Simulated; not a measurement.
# GaCe7O16, PBE: a self-consistent calculation at fixed positions

Program: an electronic-structure code (development build), plane waves with its own PAW datasets. The cell is a crystal's, with a point defect. It was generated, and needn't be a real material.

## Input

Lengths are in Å, energies in eV and positions fractional. Keys for the starting density, mixing and convergence are left out.

```yaml
crystal:
  lattice:
    - [0.0, 5.44401974, 5.44401974]
    - [5.44401974, 0.0, 5.44401974]
    - [5.44401974, 5.44401974, 0.0]
  atoms:
    - { symbol: Ga, position: [0.0, 0.0, 0.0] }
    - { symbol: Ce, position: [0.0, 0.0, 0.5] }
    - { symbol: Ce, position: [0.0, 0.5, 0.0] }
    - { symbol: Ce, position: [0.0, 0.5, 0.5] }
    - { symbol: Ce, position: [0.5, 0.0, 0.0] }
    - { symbol: Ce, position: [0.5, 0.0, 0.5] }
    - { symbol: Ce, position: [0.5, 0.5, 0.0] }
    - { symbol: Ce, position: [0.5, 0.5, 0.5] }
    - { symbol: O, position: [0.126732943, 0.126732943, 0.126732943], spin: 0.125 }
    - { symbol: O, position: [0.126732943, 0.126732943, 0.619801172], spin: 0.125 }
    - { symbol: O, position: [0.126732943, 0.619801172, 0.126732943], spin: 0.125 }
    - { symbol: O, position: [0.125, 0.625, 0.625] }
    - { symbol: O, position: [0.619801172, 0.126732943, 0.126732943], spin: 0.125 }
    - { symbol: O, position: [0.625, 0.125, 0.625] }
    - { symbol: O, position: [0.625, 0.625, 0.125] }
    - { symbol: O, position: [0.625, 0.625, 0.625] }
    - { symbol: O, position: [0.375, 0.375, 0.375] }
    - { symbol: O, position: [0.375, 0.375, 0.875] }
    - { symbol: O, position: [0.375, 0.875, 0.375] }
    - { symbol: O, position: [0.380198828, 0.873267057, 0.873267057], spin: 0.125 }
    - { symbol: O, position: [0.875, 0.375, 0.375] }
    - { symbol: O, position: [0.873267057, 0.380198828, 0.873267057], spin: 0.125 }
    - { symbol: O, position: [0.873267057, 0.873267057, 0.380198828], spin: 0.125 }
    - { symbol: O, position: [0.873267057, 0.873267057, 0.873267057], spin: 0.125 }
kpoints:
  mp_grid: { grid: [3, 3, 3], shift: [0.0, 0.0, 0.0] }
magnetization:
  spin_polarized: true
scf:
  occupations: { method: gaussian, width: 0.0181 }
hamiltonian:
  pseudopotentials: { kind: paw }
  xc: pbe
basis:
  ecutwfc: 420
```

## Result

- Free energy: -58924.1292 eV per cell, -2455.1720 eV per atom (its zero depends on the PAW datasets)
- Energy extrapolated to zero smearing: -58924.1269 eV per cell
- Valence electrons: 193
- k-points at the start of the run: 4
- Spin: collinear
- Total spin moment of the cell: about 1.0 μB

Electrons near each atom are the smooth valence density's integral over a sphere (radii in Å: Ga 1.40, Ce 1.40, O 0.95). The spheres may overlap, only waves up to 11 Å⁻¹ are summed, and the values aren't ionic charges. The spin moments are the program's own, from other spheres that don't overlap.

| Atom | Electrons | Spin moment, μB |
|---|---|---|
| Ga 1 | 11.43 | -0.01 |
| Ce 2 | 9.43 | 0.00 |
| Ce 3 | 9.43 | 0.00 |
| Ce 4 | 9.43 | 0.00 |
| Ce 5 | 9.43 | 0.00 |
| Ce 6 | 9.43 | 0.00 |
| Ce 7 | 9.43 | 0.00 |
| Ce 8 | 9.44 | -0.01 |
| O 9 | 5.61 | 0.09 |
| O 10 | 5.61 | 0.09 |
| O 11 | 5.61 | 0.09 |
| O 12 | 5.68 | 0.03 |
| O 13 | 5.61 | 0.09 |
| O 14 | 5.68 | 0.03 |
| O 15 | 5.68 | 0.03 |
| O 16 | 5.68 | 0.03 |
| O 17 | 5.68 | 0.03 |
| O 18 | 5.68 | 0.03 |
| O 19 | 5.68 | 0.03 |
| O 20 | 5.61 | 0.09 |
| O 21 | 5.68 | 0.03 |
| O 22 | 5.61 | 0.09 |
| O 23 | 5.61 | 0.09 |
| O 24 | 5.61 | 0.09 |

Long-wave Fourier components of the smooth valence density, as its integral over the cell times exp(-iG·r), in electrons:

| h k l | d, Å | Re | Im |
|---|---|---|---|
| 0 0 1 | 6.286 | 1.74 | 0.00 |
| 0 1 0 | 6.286 | 1.74 | 0.00 |
| 1 0 0 | 6.286 | 1.74 | 0.00 |
| 1 1 1 | 6.286 | 1.74 | 0.00 |
| 0 1 1 | 5.444 | 1.63 | 0.00 |
| 1 0 1 | 5.444 | 1.63 | 0.00 |
| 1 1 0 | 5.444 | 1.63 | 0.00 |
| 0 1 -1 | 3.849 | 3.54 | 0.00 |
| 1 0 -1 | 3.849 | 3.54 | 0.00 |
| 1 1 2 | 3.849 | 3.54 | 0.00 |
| 1 2 1 | 3.849 | 3.54 | 0.00 |
| 1 -1 0 | 3.849 | 3.54 | 0.00 |
| 2 1 1 | 3.849 | 3.54 | 0.00 |
| 0 1 2 | 3.283 | 3.97 | 0.00 |

This state isn't known to be the ground state. An open f shell has many self-consistent states, and a run often ends in a higher one.
